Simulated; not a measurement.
# LiIn2, a composed functional: a self-consistent calculation at fixed positions

Program: an electronic-structure code (development build), plane waves with its own PAW datasets. The cell is a known structure type with other elements put in, then strained and with its atoms displaced. It was generated, and needn't be a real material.

## Input

Lengths are in Å, energies in eV and positions fractional. Keys for the starting density, mixing and convergence are left out.

```yaml
crystal:
  lattice:
    - [0.003634, 3.355118, 3.344106]
    - [3.346946, 0.065703, 3.282037]
    - [3.460259, 3.406362, -0.04761]
  atoms:
    - { symbol: Li, position: [0.48755, 0.477158, 0.521887] }
    - { symbol: In, position: [0.970081, 0.008331, 0.993742] }
    - { symbol: In, position: [0.233988, 0.291219, 0.25829] }
kpoints:
  mp_grid: { grid: [5, 5, 5], shift: [0.0, 0.0, 0.5] }
magnetization:
  spin_polarized: false
scf:
  occupations: { method: fermi_dirac, width: 0.0605 }
  lower_state_search: "off"
hamiltonian:
  pseudopotentials: { kind: paw }
  xc: { exchange: { rpw86: 0.74, pbe: 0.26 }, correlation: pbe }
basis:
  ecutwfc: 420
```

## Result

- Free energy: -11473.0777 eV per cell, -3824.3592 eV per atom (its zero depends on the PAW datasets)
- Energy extrapolated to zero smearing: -11473.0713 eV per cell
- Valence electrons: 29
- k-points at the start of the run: 63
- Spin: not polarised

Electrons near each atom are the smooth valence density's integral over a sphere (radii in Å: Li 1.40, In 1.40). The spheres may overlap, only waves up to 11 Å⁻¹ are summed, and the values aren't ionic charges.

| Atom | Electrons |
|---|---|
| Li 1 | 2.55 |
| In 2 | 11.49 |
| In 3 | 11.57 |

Long-wave Fourier components of the smooth valence density, as its integral over the cell times exp(-iG·r), in electrons:

| h k l | d, Å | Re | Im |
|---|---|---|---|
| 0 0 1 | 3.962 | 6.70 | -8.59 |
| 1 1 1 | 3.889 | 8.88 | 10.4 |
| 1 0 0 | 3.884 | 7.85 | -7.55 |
| 0 1 0 | 3.789 | 4.66 | -9.48 |
| 0 1 1 | 3.399 | 2.31 | 2.47 |
| 1 0 1 | 3.346 | 1.68 | 1.34 |
| 1 1 0 | 3.336 | 1.86 | 2.85 |
| 1 1 2 | 2.427 | 13.4 | -0.36 |
| 1 0 -1 | 2.421 | 13.5 | 2.16 |
| 2 1 1 | 2.369 | 13.0 | 1.71 |
| 0 1 -1 | 2.356 | 13.1 | -1.28 |
| 1 -1 0 | 2.344 | 12.7 | 3.32 |
| 1 2 1 | 2.343 | 12.5 | -1.55 |
| 0 1 2 | 2.081 | 5.26 | 4.96 |

This state isn't known to be the ground state.
